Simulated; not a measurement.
# Tb2Si4Mg2, PBE: a self-consistent calculation at fixed positions

Program: an electronic-structure code (development build), plane waves with its own PAW datasets. The cell is a known structure type with other elements put in, then strained and with its atoms displaced. It was generated, and needn't be a real material.

## Input

Lengths are in Å, energies in eV and positions fractional. Keys for the starting density, mixing and convergence are left out.

```yaml
crystal:
  lattice:
    - [2.075731, 3.603931, 0.013819]
    - [-1.901575, 3.503382, 0.073969]
    - [-0.163951, 0.138151, 11.048458]
  atoms:
    - { symbol: Tb, position: [0.988141, 0.041538, 0.188318] }
    - { symbol: Tb, position: [0.993618, 0.996772, 0.809134] }
    - { symbol: Si, position: [0.302323, 0.316945, 0.988488] }
    - { symbol: Si, position: [0.669096, 0.668048, 0.997305] }
    - { symbol: Si, position: [0.325733, 0.338728, 0.365744] }
    - { symbol: Si, position: [0.651392, 0.66548, 0.641743] }
    - { symbol: Mg, position: [0.343841, 0.307151, 0.575898] }
    - { symbol: Mg, position: [0.662098, 0.633222, 0.430029] }
kpoints:
  mp_grid: { grid: [5, 5, 2], shift: [0.5, 0.5, 0.0] }
magnetization:
  spin_polarized: false
scf:
  occupations: { method: methfessel_paxton, width: 0.056 }
  lower_state_search: "off"
hamiltonian:
  pseudopotentials: { kind: paw }
  xc: pbe
basis:
  ecutwfc: 420
```

## Result

- Free energy: -26268.1341 eV per cell, -3283.5168 eV per atom (its zero depends on the PAW datasets)
- Energy extrapolated to zero smearing: -26268.1362 eV per cell
- Valence electrons: 74
- k-points at the start of the run: 26
- Spin: not polarised

Electrons near each atom are the smooth valence density's integral over a sphere (radii in Å: Tb 1.40, Si 1.40, Mg 1.40). The spheres may overlap, only waves up to 11 Å⁻¹ are summed, and the values aren't ionic charges.

| Atom | Electrons |
|---|---|
| Tb 1 | 16.85 |
| Tb 2 | 16.90 |
| Si 3 | 3.65 |
| Si 4 | 3.65 |
| Si 5 | 3.54 |
| Si 6 | 3.58 |
| Mg 7 | 9.56 |
| Mg 8 | 9.51 |

Long-wave Fourier components of the smooth valence density, as its integral over the cell times exp(-iG·r), in electrons:

| h k l | d, Å | Re | Im |
|---|---|---|---|
| 0 0 1 | 11.042 | -1.35 | 0.88 |
| 0 0 2 | 5.521 | -7.91 | -0.22 |
| 0 0 3 | 3.681 | -20.8 | -0.19 |
| 1 1 0 | 3.549 | 15.6 | -3.16 |
| 1 0 0 | 3.543 | 14.7 | 1.39 |
| 1 1 1 | 3.405 | 7.47 | -0.63 |
| 0 1 0 | 3.394 | 14.3 | -4.54 |
| 1 0 -1 | 3.388 | 12.5 | 0.68 |
| 1 0 1 | 3.360 | 20.5 | -0.04 |
| 1 1 -1 | 3.354 | 20.8 | 1.06 |
| 0 1 1 | 3.281 | 16.1 | 1.36 |
| 0 1 -1 | 3.210 | 14.8 | -1.29 |
| 1 1 2 | 3.022 | -15.8 | 1.37 |
| 1 0 -2 | 3.002 | -15.0 | -0.84 |

This state isn't known to be the ground state.
